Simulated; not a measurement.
# PbTiO3, r2SCAN: a self-consistent calculation at fixed positions

Program: an electronic-structure code (development build), plane waves with its own PAW datasets. The cell matches entry 2107524 of the Crystallography Open Database, at 1.029 times its volume per atom.

## Input

Lengths are in Å, energies in eV and positions fractional. Keys for the starting density, mixing and convergence are left out.

```yaml
crystal:
  lattice:
    - [3.95809966, 0.0, 0.0]
    - [0.0, 3.95809966, 0.0]
    - [0.0, 0.0, 4.14121136]
  atoms:
    - { symbol: Pb, position: [0.0, 0.0, 0.0] }
    - { symbol: Ti, position: [0.5, 0.5, 0.5325] }
    - { symbol: O, position: [0.5, 0.5, 0.096] }
    - { symbol: O, position: [0.5, 0.0, 0.596] }
    - { symbol: O, position: [0.0, 0.5, 0.596] }
kpoints:
  mp_grid: { grid: [5, 5, 4], shift: [0.5, 0.5, 0.5] }
magnetization:
  spin_polarized: false
scf:
  occupations: { method: fermi_dirac }
  lower_state_search: "off"
hamiltonian:
  pseudopotentials: { kind: paw }
  xc: r2scan
basis:
  ecutwfc: 500
```

## Result

- Free energy: -16135.8304 eV per cell, -3227.1661 eV per atom (its zero depends on the PAW datasets)
- Energy extrapolated to zero smearing: -16135.8304 eV per cell
- Valence electrons: 44
- k-points at the start of the run: 12
- Spin: not polarised

Electrons near each atom are the smooth valence density's integral over a sphere (radii in Å: Pb 1.40, Ti 1.40, O 0.95). The spheres may overlap, only waves up to 11 Å⁻¹ are summed, and the values aren't ionic charges.

| Atom | Electrons |
|---|---|
| Pb 1 | 11.77 |
| Ti 2 | 11.78 |
| O 3 | 5.71 |
| O 4 | 5.72 |
| O 5 | 5.72 |

Long-wave Fourier components of the smooth valence density, as its integral over the cell times exp(-iG·r), in electrons:

| h k l | d, Å | Re | Im |
|---|---|---|---|
| 0 0 1 | 4.141 | -3.27 | 4.68 |
| 0 1 0 | 3.958 | -4.33 | 0.00 |
| 1 0 0 | 3.958 | -4.33 | 0.00 |
| 0 1 1 | 2.861 | 10.2 | 1.09 |
| 0 1 -1 | 2.861 | 10.2 | -1.09 |
| 1 0 1 | 2.861 | 10.2 | 1.09 |
| 1 0 -1 | 2.861 | 10.2 | -1.09 |
| 1 1 0 | 2.799 | 9.32 | 0.00 |
| 1 -1 0 | 2.799 | 9.32 | 0.00 |
| 1 1 1 | 2.319 | 8.94 | -5.13 |
| 1 1 -1 | 2.319 | 8.94 | 5.13 |
| 1 -1 1 | 2.319 | 8.94 | -5.13 |
| 1 -1 -1 | 2.319 | 8.94 | 5.13 |
| 0 0 2 | 2.071 | 12.5 | -11.0 |

This state isn't known to be the ground state.
